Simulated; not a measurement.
# Ho2Si2O7, BLYP: a self-consistent calculation at fixed positions

Program: an electronic-structure code (development build), plane waves with its own PAW datasets. The cell is a known structure type with other elements put in, at an estimated volume. It was generated, and needn't be a real material.

## Input

Lengths are in Å, energies in eV and positions fractional. Keys for the starting density, mixing and convergence are left out.

```yaml
crystal:
  lattice:
    - [3.42594877, 4.46984457, 0.0]
    - [3.42594877, -4.46984457, 0.0]
    - [0.95635452, 0.0, -4.6083452]
  atoms:
    - { symbol: Ho, position: [0.30629, 0.69371, 0.0] }
    - { symbol: Ho, position: [0.69371, 0.30629, 0.0] }
    - { symbol: Si, position: [0.21793, 0.21793, 0.58666] }
    - { symbol: Si, position: [0.78207, 0.78207, 0.41334] }
    - { symbol: O, position: [0.0, 0.0, 0.5] }
    - { symbol: O, position: [0.3796, 0.3796, 0.2845] }
    - { symbol: O, position: [0.6204, 0.6204, 0.7155] }
    - { symbol: O, position: [0.38517, 0.08623, 0.7777] }
    - { symbol: O, position: [0.91377, 0.61483, 0.2223] }
    - { symbol: O, position: [0.61483, 0.91377, 0.2223] }
    - { symbol: O, position: [0.08623, 0.38517, 0.7777] }
kpoints:
  mp_grid: { grid: [4, 4, 4], shift: [0.5, 0.5, 0.0] }
magnetization:
  spin_polarized: false
scf:
  occupations: { method: gaussian, width: 0.0525 }
  lower_state_search: "off"
hamiltonian:
  pseudopotentials: { kind: paw }
  xc: blyp
basis:
  ecutwfc: 420
```

## Result

- Free energy: -27958.6852 eV per cell, -2541.6987 eV per atom (its zero depends on the PAW datasets)
- Energy extrapolated to zero smearing: -27958.6396 eV per cell
- Valence electrons: 92
- k-points at the start of the run: 22
- Spin: not polarised

Electrons near each atom are the smooth valence density's integral over a sphere (radii in Å: Ho 1.40, Si 1.40, O 0.95). The spheres may overlap, only waves up to 11 Å⁻¹ are summed, and the values aren't ionic charges.

| Atom | Electrons |
|---|---|
| Ho 1 | 19.03 |
| Ho 2 | 19.03 |
| Si 3 | 7.28 |
| Si 4 | 7.28 |
| O 5 | 5.99 |
| O 6 | 5.89 |
| O 7 | 5.89 |
| O 8 | 5.87 |
| O 9 | 5.87 |
| O 10 | 5.87 |
| O 11 | 5.87 |

Long-wave Fourier components of the smooth valence density, as its integral over the cell times exp(-iG·r), in electrons:

| h k l | d, Å | Re | Im |
|---|---|---|---|
| 0 1 0 | 5.366 | -12.7 | 0.00 |
| 1 0 0 | 5.366 | -12.7 | 0.00 |
| 0 0 1 | 4.608 | 26.1 | 0.00 |
| 1 -1 0 | 4.470 | -11.5 | 0.00 |
| 0 1 1 | 3.816 | -8.00 | 0.00 |
| 1 0 1 | 3.816 | -8.00 | 0.00 |
| 1 1 0 | 3.354 | 12.8 | 0.00 |
| 0 1 -1 | 3.245 | -19.1 | 0.00 |
| 1 0 -1 | 3.245 | -19.1 | 0.00 |
| 1 -1 1 | 3.208 | -31.1 | 0.00 |
| 1 -1 -1 | 3.208 | -31.1 | 0.00 |
| 1 1 1 | 3.020 | 33.4 | 0.00 |
| 1 -2 0 | 2.723 | 18.9 | 0.00 |
| 2 -1 0 | 2.723 | 18.9 | 0.00 |

This state isn't known to be the ground state.
